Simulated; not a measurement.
# Cd, r2SCAN: a self-consistent calculation at fixed positions

Program: an electronic-structure code (development build), plane waves with its own PAW datasets. The system is an isolated atom, molecule or cluster in a periodic box.

## Input

Lengths are in Å, energies in eV and positions fractional. Keys for the starting density, mixing and convergence are left out.

```yaml
crystal:
  lattice:
    - [9.373002, 0.0, 0.0]
    - [0.0, 9.473687, 0.0]
    - [0.0, 0.0, 8.445936]
  atoms:
    - { symbol: Cd, position: [0.402623, 0.976412, 0.26965] }
kpoints:
  mp_grid: { grid: [1, 1, 1], shift: [0.0, 0.0, 0.0] }
magnetization:
  spin_polarized: false
scf:
  occupations: { method: fermi_dirac }
  lower_state_search: "off"
hamiltonian:
  pseudopotentials: { kind: paw }
  xc: r2scan
basis:
  ecutwfc: 500
```

## Result

- Free energy: -8267.1193 eV per cell, -8267.1193 eV per atom (its zero depends on the PAW datasets)
- Energy extrapolated to zero smearing: -8267.1193 eV per cell
- Valence electrons: 20
- k-points at the start of the run: 1
- Spin: not polarised

Electrons near each atom are the smooth valence density's integral over a sphere (radii in Å: Cd 1.40). The spheres may overlap, only waves up to 11 Å⁻¹ are summed, and the values aren't ionic charges.

| Atom | Electrons |
|---|---|
| Cd 1 | 18.60 |

Long-wave Fourier components of the smooth valence density, as its integral over the cell times exp(-iG·r), in electrons:

| h k l | d, Å | Re | Im |
|---|---|---|---|
| 0 1 0 | 9.474 | 18.9 | 2.82 |
| 1 0 0 | 9.373 | -15.6 | -10.9 |
| 0 0 1 | 8.446 | -2.32 | -18.7 |
| 1 1 0 | 6.663 | -13.2 | -12.6 |
| 1 -1 0 | 6.663 | -16.3 | -8.15 |
| 0 1 1 | 6.304 | 0.45 | -18.0 |
| 0 1 -1 | 6.304 | -4.84 | 17.4 |
| 1 0 1 | 6.274 | -8.45 | 15.9 |
| 1 0 -1 | 6.274 | 12.1 | -13.4 |
| 1 1 1 | 5.231 | -10.3 | 13.9 |
| 1 1 -1 | 5.231 | 13.4 | -11.0 |
| 1 -1 1 | 5.231 | -5.76 | 16.3 |
| 1 -1 -1 | 5.231 | 9.57 | -14.4 |
| 0 2 0 | 4.737 | 16.1 | 4.90 |

This state isn't known to be the ground state.
